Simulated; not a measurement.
# N2OS2C2H4, r2SCAN: a self-consistent calculation at fixed positions

Program: an electronic-structure code (development build), plane waves with its own PAW datasets. The system is an isolated atom, molecule or cluster in a periodic box.

## Input

Lengths are in Å, energies in eV and positions fractional. Keys for the starting density, mixing and convergence are left out.

```yaml
crystal:
  lattice:
    - [13.487621, 0.0, 0.0]
    - [0.0, 12.235886, 0.0]
    - [0.0, 0.0, 11.790075]
  atoms:
    - { symbol: "N", position: [0.445544052, 0.389172552, 0.626999994] }
    - { symbol: O, position: [0.530312646, 0.359409856, 0.570977142] }
    - { symbol: S, position: [0.605019228, 0.472158367, 0.568230461] }
    - { symbol: C, position: [0.391613712, 0.466424868, 0.580942741] }
    - { symbol: C, position: [0.431259161, 0.520127901, 0.474599861] }
    - { symbol: "N", position: [0.529670054, 0.567472784, 0.503324806] }
    - { symbol: S, position: [0.588857362, 0.601940941, 0.373000006] }
    - { symbol: H, position: [0.326054398, 0.491993549, 0.621232529] }
    - { symbol: H, position: [0.440271768, 0.460026113, 0.410478616] }
    - { symbol: H, position: [0.381654733, 0.583805827, 0.448538304] }
    - { symbol: H, position: [0.673945602, 0.640590144, 0.419128191] }
kpoints:
  mp_grid: { grid: [1, 1, 1], shift: [0.0, 0.0, 0.0] }
magnetization:
  spin_polarized: false
scf:
  occupations: { method: fermi_dirac, width: 0.0135 }
  lower_state_search: "off"
hamiltonian:
  pseudopotentials: { kind: paw }
  xc: r2scan
basis:
  ecutwfc: 500
```

## Result

- Free energy: -3711.2786 eV per cell, -337.3890 eV per atom (its zero depends on the PAW datasets)
- Energy extrapolated to zero smearing: -3711.2786 eV per cell
- Valence electrons: 40
- k-points at the start of the run: 1
- Spin: not polarised

Electrons near each atom are the smooth valence density's integral over a sphere (radii in Å: N 1.02, O 0.95, S 1.32, C 1.06, H 0.66). The spheres may overlap, only waves up to 11 Å⁻¹ are summed, and the values aren't ionic charges.

| Atom | Electrons |
|---|---|
| N 1 | 5.45 |
| O 2 | 5.89 |
| S 3 | 5.92 |
| C 4 | 4.78 |
| C 5 | 4.76 |
| N 6 | 5.24 |
| S 7 | 5.67 |
| H 8 | 0.91 |
| H 9 | 0.92 |
| H 10 | 0.91 |
| H 11 | 0.76 |

Long-wave Fourier components of the smooth valence density, as its integral over the cell times exp(-iG·r), in electrons:

| h k l | d, Å | Re | Im |
|---|---|---|---|
| 1 0 0 | 13.488 | -33.8 | 1.97 |
| 0 1 0 | 12.236 | -32.9 | -2.76 |
| 0 0 1 | 11.790 | -33.0 | 5.12 |
| 1 1 0 | 9.062 | 25.2 | 2.13 |
| 1 -1 0 | 9.062 | 30.1 | -4.04 |
| 1 0 1 | 8.877 | 30.9 | -6.08 |
| 1 0 -1 | 8.877 | 25.1 | 3.10 |
| 0 1 1 | 8.490 | 35.0 | -1.95 |
| 0 1 -1 | 8.490 | 19.7 | 6.41 |
| 1 1 1 | 7.185 | -30.3 | 2.66 |
| 1 1 -1 | 7.185 | -12.8 | -6.26 |
| 1 -1 1 | 7.185 | -20.1 | 5.75 |
| 1 -1 -1 | 7.185 | -29.0 | 0.45 |
| 2 0 0 | 6.744 | 19.5 | -2.71 |

This state isn't known to be the ground state.
